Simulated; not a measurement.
# Fe2W2O8, PBE +U: a self-consistent calculation at fixed positions

Program: an electronic-structure code (development build), plane waves with its own PAW datasets. The cell matches entry 9008124 of the Crystallography Open Database, at 1.001 times its volume per atom.

## Input

Lengths are in Å, energies in eV and positions fractional. Keys for the starting density, mixing and convergence are left out.

```yaml
crystal:
  lattice:
    - [4.73150286, 0.0, 0.0]
    - [0.0, 5.70481201, 0.0]
    - [0.0, 0.0, 4.9535734]
  atoms:
    - { symbol: Fe, position: [0.5, 0.6744, 0.25], spin: 4.0 }
    - { symbol: Fe, position: [0.5, 0.3256, 0.75], spin: -4.0 }
    - { symbol: W, position: [0.0, 0.1799, 0.25], spin: 1.0 }
    - { symbol: W, position: [0.0, 0.8201, 0.75], spin: -1.0 }
    - { symbol: O, position: [0.2159, 0.105, 0.566] }
    - { symbol: O, position: [0.7841, 0.105, 0.934] }
    - { symbol: O, position: [0.7841, 0.895, 0.434] }
    - { symbol: O, position: [0.2159, 0.895, 0.066] }
    - { symbol: O, position: [0.2538, 0.3744, 0.1096] }
    - { symbol: O, position: [0.7462, 0.3744, 0.3904] }
    - { symbol: O, position: [0.7462, 0.6256, 0.8904] }
    - { symbol: O, position: [0.2538, 0.6256, 0.6096] }
kpoints:
  mp_grid: { grid: [4, 3, 4], shift: [0.5, 0.5, 0.0] }
magnetization:
  spin_polarized: true
scf:
  occupations: { method: fermi_dirac, width: 0.1205 }
hamiltonian:
  pseudopotentials: { kind: paw }
  xc: pbe
  hubbard:
    projectors: all-electron-ortho-atomic
    sites:
      - { species: Fe, l: d, u_eff: 5.45 }
      - { species: W, l: d, u_eff: 3.0 }
basis:
  ecutwfc: 420
```

## Result

- Free energy: -34262.2653 eV per cell, -2855.1888 eV per atom (its zero depends on the PAW datasets)
- Energy extrapolated to zero smearing: -34262.2653 eV per cell
- Valence electrons: 108
- k-points at the start of the run: 16
- Spin: collinear
- Total spin moment of the cell: about 0.0 μB

Electrons near each atom are the smooth valence density's integral over a sphere (radii in Å: Fe 1.40, W 1.40, O 0.95). The spheres may overlap, only waves up to 11 Å⁻¹ are summed, and the values aren't ionic charges. The spin moments are the program's own, from other spheres that don't overlap.

| Atom | Electrons | Spin moment, μB |
|---|---|---|
| Fe 1 | 15.33 | 3.42 |
| Fe 2 | 15.33 | -3.42 |
| W 3 | 13.67 | -0.01 |
| W 4 | 13.67 | 0.01 |
| O 5 | 5.81 | -0.01 |
| O 6 | 5.81 | -0.01 |
| O 7 | 5.81 | 0.01 |
| O 8 | 5.81 | 0.01 |
| O 9 | 5.82 | 0.00 |
| O 10 | 5.82 | 0.00 |
| O 11 | 5.82 | 0.00 |
| O 12 | 5.82 | 0.00 |

Long-wave Fourier components of the smooth valence density, as the integral over the cell of the density times exp(-iG·r), in electrons:

| h k l | d, Å | Re | Im |
|---|---|---|---|
| 0 1 0 | 5.705 | -1.53 | 0.00 |
| 1 0 0 | 4.731 | -2.60 | 0.00 |
| 0 1 1 | 3.740 | 2.39 | 0.00 |
| 0 1 -1 | 3.740 | -2.39 | 0.00 |
| 1 1 0 | 3.642 | 22.1 | 0.00 |
| 1 -1 0 | 3.642 | 22.1 | 0.00 |
| 1 1 1 | 2.934 | -31.1 | 0.00 |
| 1 1 -1 | 2.934 | 31.2 | 0.00 |
| 1 -1 1 | 2.934 | 31.1 | 0.00 |
| 1 -1 -1 | 2.934 | -31.2 | 0.00 |
| 0 2 0 | 2.852 | -17.3 | 0.00 |
| 0 0 2 | 2.477 | -17.7 | 0.00 |
| 0 2 1 | 2.472 | -9.22 | 0.00 |
| 0 2 -1 | 2.472 | 9.22 | 0.00 |

This state isn't known to be the ground state.
